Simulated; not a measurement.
# B2Sc3S8Tb, a composed functional: a self-consistent calculation at fixed positions

Program: an electronic-structure code (development build), plane waves with its own PAW datasets. The cell is a known structure type with other elements put in, at an estimated volume. It was generated, and needn't be a real material.

## Input

Lengths are in Å, energies in eV and positions fractional. Keys for the starting density, mixing and convergence are left out.

```yaml
crystal:
  lattice:
    - [3.694391, 6.398874, 0.0]
    - [-3.694391, 6.398874, 0.0]
    - [0.0, 0.0, 5.918037]
  atoms:
    - { symbol: B, position: [0.66667, 0.66666, 0.39747] }
    - { symbol: B, position: [0.33333, 0.33334, 0.60253] }
    - { symbol: Sc, position: [0.5, 0.5, 0.0] }
    - { symbol: Sc, position: [0.0, 0.5, 0.0] }
    - { symbol: Sc, position: [0.5, 0.0, 0.0] }
    - { symbol: S, position: [0.66667, 0.66666, 0.76784] }
    - { symbol: S, position: [0.33333, 0.33334, 0.23216] }
    - { symbol: S, position: [0.3558, 0.8221, 0.23651] }
    - { symbol: S, position: [0.8221, 0.3558, 0.23651] }
    - { symbol: S, position: [0.8221, 0.8221, 0.23651] }
    - { symbol: S, position: [0.1779, 0.1779, 0.76349] }
    - { symbol: S, position: [0.1779, 0.6442, 0.76349] }
    - { symbol: S, position: [0.6442, 0.1779, 0.76349] }
    - { symbol: Tb, position: [0.0, 0.0, 0.5] }
kpoints:
  mp_grid: { grid: [3, 3, 3], shift: [0.0, 0.0, 0.0] }
magnetization:
  spin_polarized: false
scf:
  occupations: { method: fermi_dirac }
  lower_state_search: standard
hamiltonian:
  pseudopotentials: { kind: paw }
  xc: { exchange: r2scan, correlation: pbe }
basis:
  ecutwfc: 500
```

## Result

- Free energy: -23951.9376 eV per cell, -1710.8527 eV per atom (its zero depends on the PAW datasets)
- Energy extrapolated to zero smearing: -23951.8046 eV per cell
- Valence electrons: 106
- k-points at the start of the run: 14 (the crystal's symmetry wasn't imposed)
- Spin: not polarised

Electrons near each atom are the smooth valence density's integral over a sphere (radii in Å: B 1.15, Sc 1.40, S 1.32, Tb 1.40). The spheres may overlap, only waves up to 11 Å⁻¹ are summed, and the values aren't ionic charges.

| Atom | Electrons |
|---|---|
| B 1 | 2.34 |
| B 2 | 2.34 |
| Sc 3 | 9.72 |
| Sc 4 | 9.72 |
| Sc 5 | 9.72 |
| S 6 | 5.48 |
| S 7 | 5.48 |
| S 8 | 5.49 |
| S 9 | 5.49 |
| S 10 | 5.49 |
| S 11 | 5.49 |
| S 12 | 5.49 |
| S 13 | 5.49 |
| Tb 14 | 16.77 |

Long-wave Fourier components of the smooth valence density, as its integral over the cell times exp(-iG·r), in electrons:

| h k l | d, Å | Re | Im |
|---|---|---|---|
| 1 1 0 | 6.399 | 2.23 | 0.00 |
| 0 1 0 | 6.399 | 2.23 | 0.00 |
| 1 0 0 | 6.399 | 2.23 | 0.00 |
| 0 0 1 | 5.918 | 11.2 | 0.00 |
| 1 1 1 | 4.345 | -24.4 | 0.00 |
| 1 1 -1 | 4.345 | -18.2 | 0.00 |
| 0 1 1 | 4.345 | -18.2 | 0.00 |
| 0 1 -1 | 4.345 | -24.4 | 0.00 |
| 1 0 1 | 4.345 | -18.2 | 0.00 |
| 1 0 -1 | 4.345 | -24.4 | 0.00 |
| 1 2 0 | 3.694 | 9.31 | 0.00 |
| 2 1 0 | 3.694 | 9.30 | 0.00 |
| 1 -1 0 | 3.694 | 9.31 | 0.00 |
| 2 2 0 | 3.199 | 19.0 | 0.00 |

This state isn't known to be the ground state.
